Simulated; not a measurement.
# Er2PdN2, r2SCAN: a self-consistent calculation at fixed positions

Program: an electronic-structure code (development build), plane waves with its own PAW datasets. The cell is a known structure type with other elements put in, then strained and with its atoms displaced. It was generated, and needn't be a real material.

## Input

Lengths are in Å, energies in eV and positions fractional. Keys for the starting density, mixing and convergence are left out.

```yaml
crystal:
  lattice:
    - [0.004453, 3.831293, 0.008168]
    - [3.831446, 0.004453, 0.018205]
    - [1.889013, 1.90489, -6.04763]
  atoms:
    - { symbol: Er, position: [0.303415, 0.323897, 0.293057] }
    - { symbol: Er, position: [0.622871, 0.64795, 0.67017] }
    - { symbol: Pd, position: [0.013447, 0.957986, 0.946244] }
    - { symbol: "N", position: [0.265977, 0.671756, 0.488469] }
    - { symbol: "N", position: [0.68716, 0.208189, 0.541268] }
kpoints:
  mp_grid: { grid: [5, 5, 3], shift: [0.5, 0.5, 0.0] }
magnetization:
  spin_polarized: false
scf:
  occupations: { method: gaussian, width: 0.0858 }
  lower_state_search: standard
hamiltonian:
  pseudopotentials: { kind: paw }
  xc: r2scan
basis:
  ecutwfc: 500
```

## Result

- Free energy: -31950.5191 eV per cell, -6390.1038 eV per atom (its zero depends on the PAW datasets)
- Energy extrapolated to zero smearing: -31950.4631 eV per cell
- Valence electrons: 72
- k-points at the start of the run: 38
- Spin: not polarised

Electrons near each atom are the smooth valence density's integral over a sphere (radii in Å: Er 1.40, Pd 1.40, N 1.02). The spheres may overlap, only waves up to 11 Å⁻¹ are summed, and the values aren't ionic charges.

| Atom | Electrons |
|---|---|
| Er 1 | 20.10 |
| Er 2 | 20.54 |
| Pd 3 | 17.11 |
| N 4 | 4.87 |
| N 5 | 4.84 |

Long-wave Fourier components of the smooth valence density, as its integral over the cell times exp(-iG·r), in electrons:

| h k l | d, Å | Re | Im |
|---|---|---|---|
| 0 0 1 | 6.061 | -8.51 | 4.53 |
| 0 1 0 | 3.663 | -4.85 | 1.76 |
| 1 0 0 | 3.658 | -5.54 | -5.42 |
| 1 0 1 | 3.649 | -4.03 | -3.02 |
| 0 1 1 | 3.643 | -5.56 | 4.30 |
| 0 0 2 | 3.030 | -4.63 | 1.35 |
| 0 1 -1 | 2.793 | 37.9 | -1.67 |
| 1 0 -1 | 2.786 | 39.6 | -0.74 |
| 1 0 2 | 2.774 | 33.7 | 18.0 |
| 0 1 2 | 2.767 | 29.0 | 16.7 |
| 1 1 1 | 2.712 | 28.0 | 14.1 |
| 1 -1 0 | 2.706 | 30.9 | 1.55 |
| 1 1 0 | 2.485 | 4.10 | 1.17 |
| 1 -1 1 | 2.474 | 5.63 | -4.50 |

This state isn't known to be the ground state.
